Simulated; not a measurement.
# Zn2YIO4, B3LYP: a self-consistent calculation at fixed positions

Program: an electronic-structure code (development build), plane waves with its own PAW datasets. The cell is a known structure type with other elements put in, at an estimated volume. It was generated, and needn't be a real material.

## Input

Lengths are in Å, energies in eV and positions fractional. Keys for the starting density, mixing and convergence are left out.

```yaml
crystal:
  lattice:
    - [3.564379, 0.0, 0.0]
    - [0.0, 3.564379, 0.0]
    - [0.0, 0.0, 8.735138]
  atoms:
    - { symbol: Zn, position: [0.5, 0.5, 0.7414] }
    - { symbol: Zn, position: [0.5, 0.5, 0.2586] }
    - { symbol: "Y", position: [0.0, 0.0, 0.0] }
    - { symbol: I, position: [0.0, 0.0, 0.5] }
    - { symbol: O, position: [0.5, 0.0, 0.858] }
    - { symbol: O, position: [0.0, 0.5, 0.858] }
    - { symbol: O, position: [0.5, 0.0, 0.142] }
    - { symbol: O, position: [0.0, 0.5, 0.142] }
kpoints:
  mp_grid: { grid: [3, 3, 1], shift: [0, 0, 0] }
magnetization:
  spin_polarized: false
scf:
  occupations: { method: cold, width: 0.1112 }
hamiltonian:
  pseudopotentials: { kind: paw }
  xc: b3lyp
basis:
  ecutwfc: 420
```

## Result

The hybrid ran on the mesh above. Its free energy and density were then corrected to a 5×5×2 mesh, by adding the change that a BLYP run showed between the two meshes.

- Free energy: -20319.4302 eV per cell, -2539.9288 eV per atom (its zero depends on the PAW datasets)
- Valence electrons: 76
- k-points at the start of the run: 3
- Spin: not polarised

Electrons near each atom are the smooth valence density's integral over a sphere (radii in Å: Zn 1.40, Y 1.40, I 1.40, O 0.95). The spheres may overlap, only waves up to 11 Å⁻¹ are summed, and the values aren't ionic charges.

| Atom | Electrons |
|---|---|
| Zn 1 | 11.35 |
| Zn 2 | 11.35 |
| Y 3 | 9.58 |
| I 4 | 15.18 |
| O 5 | 5.72 |
| O 6 | 5.72 |
| O 7 | 5.72 |
| O 8 | 5.72 |

Long-wave Fourier components of the smooth valence density, as its integral over the cell times exp(-iG·r), in electrons:

| h k l | d, Å | Re | Im |
|---|---|---|---|
| 0 0 1 | 8.735 | 7.53 | 0.00 |
| 0 0 2 | 4.368 | -3.67 | 0.00 |
| 0 1 1 | 3.300 | -4.03 | 0.00 |
| 0 1 -1 | 3.300 | -4.03 | 0.00 |
| 1 0 1 | 3.300 | -4.03 | 0.00 |
| 1 0 -1 | 3.300 | -4.03 | 0.00 |
| 0 0 3 | 2.912 | -18.0 | 0.00 |
| 0 1 2 | 2.761 | 30.2 | 0.00 |
| 0 1 -2 | 2.761 | 30.2 | 0.00 |
| 1 0 2 | 2.761 | 30.2 | 0.00 |
| 1 0 -2 | 2.761 | 30.2 | 0.00 |
| 1 1 0 | 2.520 | 12.1 | 0.00 |
| 1 -1 0 | 2.520 | 12.1 | 0.00 |
| 1 1 1 | 2.422 | -14.5 | 0.00 |

This state isn't known to be the ground state.
